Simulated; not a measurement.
# Ba2PdO2, HSE06: a self-consistent calculation at fixed positions

Program: an electronic-structure code (development build), plane waves with its own PAW datasets. The cell is a crystal's, with a point defect. It was generated, and needn't be a real material.

## Input

Lengths are in Å, energies in eV and positions fractional. Keys for the starting density, mixing and convergence are left out.

```yaml
crystal:
  lattice:
    - [-0.084093, 0.007547, 3.778718]
    - [0.002802, -4.061342, -0.008026]
    - [6.67457, 2.022319, -2.031503]
  atoms:
    - { symbol: Ba, position: [0.376147, 0.374464, 0.697916] }
    - { symbol: Ba, position: [0.622966, 0.644979, 0.281515] }
    - { symbol: Pd, position: [0.979, 0.967567, 0.002765], spin: 1.0 }
    - { symbol: O, position: [0.991375, 0.48782, 0.004845] }
    - { symbol: O, position: [0.12373, 0.131503, 0.313079] }
kpoints:
  mp_grid: { grid: [3, 3, 2], shift: [0, 0, 0] }
magnetization:
  spin_polarized: true
scf:
  occupations: { method: gaussian, width: 0.1576 }
hamiltonian:
  pseudopotentials: { kind: paw }
  xc: hse06
basis:
  ecutwfc: 420
```

## Result

The hybrid ran on the mesh above. Its free energy and density were then corrected to a 5×5×3 mesh, by adding the change that a PBE run showed between the two meshes.

- Free energy: -20021.0293 eV per cell, -4004.2059 eV per atom (its zero depends on the PAW datasets)
- Valence electrons: 50
- k-points at the start of the run: 10
- Spin: collinear, with every site's spin moment under 0.01 μB

Electrons near each atom are the smooth valence density's integral over a sphere (radii in Å: Ba 1.40, Pd 1.40, O 0.95). The spheres may overlap, only waves up to 11 Å⁻¹ are summed, and the values aren't ionic charges.

| Atom | Electrons |
|---|---|
| Ba 1 | 7.43 |
| Ba 2 | 7.44 |
| Pd 3 | 17.57 |
| O 4 | 5.73 |
| O 5 | 5.67 |

Long-wave Fourier components of the smooth valence density, as its integral over the cell times exp(-iG·r), in electrons:

| h k l | d, Å | Re | Im |
|---|---|---|---|
| 0 0 1 | 6.629 | 16.0 | -6.04 |
| 0 1 0 | 3.885 | 5.29 | -0.94 |
| 0 1 -1 | 3.882 | 5.00 | 7.84 |
| 1 0 -1 | 3.675 | 15.5 | 7.39 |
| 1 0 0 | 3.590 | 15.1 | -1.52 |
| 0 0 2 | 3.314 | 6.66 | 2.14 |
| 0 1 1 | 2.992 | 8.63 | 0.64 |
| 0 1 -2 | 2.989 | 8.59 | 0.85 |
| 1 0 -2 | 2.936 | 17.4 | 1.35 |
| 1 0 1 | 2.810 | 16.3 | 0.19 |
| 1 -1 0 | 2.771 | 16.9 | -0.10 |
| 1 1 -1 | 2.760 | 15.8 | 3.92 |
| 1 -1 -1 | 2.587 | 2.59 | 2.96 |
| 1 1 -2 | 2.577 | 0.39 | 6.13 |

This state isn't known to be the ground state.
